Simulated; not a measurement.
# As2Ag3K3, PBE0: a self-consistent calculation at fixed positions

Program: an electronic-structure code (development build), plane waves with its own PAW datasets. The cell is a known structure type with other elements put in, at an estimated volume. It was generated, and needn't be a real material.

## Input

Lengths are in Å, energies in eV and positions fractional. Keys for the starting density, mixing and convergence are left out.

```yaml
crystal:
  lattice:
    - [2.980621, 5.162582, 0.0]
    - [-2.980621, 5.162582, 0.0]
    - [0.0, -3.441721, 6.923514]
  atoms:
    - { symbol: As, position: [0.7434, 0.7434, 0.2302] }
    - { symbol: As, position: [0.2566, 0.2566, 0.7698] }
    - { symbol: Ag, position: [0.5, 0.5, 0.0] }
    - { symbol: Ag, position: [0.0, 0.5, 0.0] }
    - { symbol: Ag, position: [0.5, 0.0, 0.0] }
    - { symbol: K, position: [0.5, 0.5, 0.5] }
    - { symbol: K, position: [0.0925, 0.0925, 0.2775] }
    - { symbol: K, position: [0.9075, 0.9075, 0.7225] }
kpoints:
  mp_grid: { grid: [2, 2, 2], shift: [0, 0, 0] }
magnetization:
  spin_polarized: false
scf:
  occupations: { method: fermi_dirac, width: 0.06 }
hamiltonian:
  pseudopotentials: { kind: paw }
  xc: pbe0
basis:
  ecutwfc: 420
```

## Result

The hybrid ran on the mesh above. Its free energy and density were then corrected to a 4×4×3 mesh, by adding the change that a PBE run showed between the two meshes.

- Free energy: -37112.9486 eV per cell, -4639.1186 eV per atom (its zero depends on the PAW datasets)
- Valence electrons: 114
- k-points at the start of the run: 4
- Spin: not polarised

Electrons near each atom are the smooth valence density's integral over a sphere (radii in Å: As 1.40, Ag 1.40, K 1.40). The spheres may overlap, only waves up to 11 Å⁻¹ are summed, and the values aren't ionic charges.

| Atom | Electrons |
|---|---|
| As 1 | 14.47 |
| As 2 | 14.47 |
| Ag 3 | 18.36 |
| Ag 4 | 18.36 |
| Ag 5 | 18.36 |
| K 6 | 7.80 |
| K 7 | 7.85 |
| K 8 | 7.85 |

Long-wave Fourier components of the smooth valence density, as its integral over the cell times exp(-iG·r), in electrons:

| h k l | d, Å | Re | Im |
|---|---|---|---|
| 0 0 1 | 6.923 | 45.4 | 0.00 |
| 1 0 0 | 5.010 | -12.6 | 0.00 |
| 1 1 -1 | 5.010 | -12.6 | 0.00 |
| 0 1 0 | 5.010 | -12.6 | 0.00 |
| 1 0 -1 | 4.623 | -29.0 | 0.00 |
| 0 1 -1 | 4.623 | -29.0 | 0.00 |
| 1 1 0 | 4.623 | -29.0 | 0.00 |
| 1 1 -2 | 3.661 | 5.96 | 0.00 |
| 0 1 1 | 3.661 | 5.96 | 0.00 |
| 1 0 1 | 3.661 | 5.96 | 0.00 |
| 0 0 2 | 3.462 | 15.0 | 0.00 |
| 0 1 -2 | 3.236 | -33.3 | 0.00 |
| 1 0 -2 | 3.236 | -33.3 | 0.00 |
| 1 1 1 | 3.236 | -33.3 | 0.00 |

This state isn't known to be the ground state.
